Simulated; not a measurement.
# YbNi2, PBEsol: a self-consistent calculation at fixed positions

Program: an electronic-structure code (development build), plane waves with its own PAW datasets. The cell is a crystal's, with a point defect. It was generated, and needn't be a real material.

## Input

Lengths are in Å, energies in eV and positions fractional. Keys for the starting density, mixing and convergence are left out.

```yaml
crystal:
  lattice:
    - [-0.055248, 3.219736, 3.234176]
    - [3.279992, -0.072318, 3.251246]
    - [3.144181, 3.100995, 0.063492]
  atoms:
    - { symbol: Yb, position: [0.48086, 0.500087, 0.500728] }
    - { symbol: Ni, position: [0.267237, 0.261835, 0.226518] }
    - { symbol: Ni, position: [0.755389, 0.74872, 0.75012] }
kpoints:
  mp_grid: { grid: [5, 5, 5], shift: [0.5, 0.5, 0.5] }
magnetization:
  spin_polarized: false
scf:
  occupations: { method: fermi_dirac, width: 0.0239 }
  lower_state_search: "off"
hamiltonian:
  pseudopotentials: { kind: paw }
  xc: pbesol
basis:
  ecutwfc: 420
```

## Result

- Free energy: -25283.8680 eV per cell, -8427.9560 eV per atom (its zero depends on the PAW datasets)
- Energy extrapolated to zero smearing: -25283.8582 eV per cell
- Valence electrons: 60
- k-points at the start of the run: 63
- Spin: not polarised

Electrons near each atom are the smooth valence density's integral over a sphere (radii in Å: Yb 1.40, Ni 1.38). The spheres may overlap, only waves up to 11 Å⁻¹ are summed, and the values aren't ionic charges.

| Atom | Electrons |
|---|---|
| Yb 1 | 22.15 |
| Ni 2 | 17.28 |
| Ni 3 | 17.26 |

Long-wave Fourier components of the smooth valence density, as its integral over the cell times exp(-iG·r), in electrons:

| h k l | d, Å | Re | Im |
|---|---|---|---|
| 0 1 0 | 3.798 | -19.7 | 0.05 |
| 1 0 0 | 3.772 | -19.4 | -2.13 |
| 1 1 1 | 3.687 | -17.9 | -2.10 |
| 0 0 1 | 3.590 | -15.8 | 0.25 |
| 0 1 1 | 3.235 | -11.0 | -1.22 |
| 1 1 0 | 3.210 | -10.8 | 4.97 |
| 1 0 1 | 3.192 | -11.0 | 1.91 |
| 1 -1 0 | 2.343 | 37.3 | 0.77 |
| 1 2 1 | 2.308 | 36.9 | 0.06 |
| 2 1 1 | 2.281 | 36.2 | 0.78 |
| 1 0 -1 | 2.250 | 35.8 | -1.64 |
| 0 1 -1 | 2.246 | 36.0 | -2.38 |
| 1 1 2 | 2.207 | 35.6 | 2.40 |
| 0 2 1 | 1.991 | -11.6 | 0.08 |

This state isn't known to be the ground state.
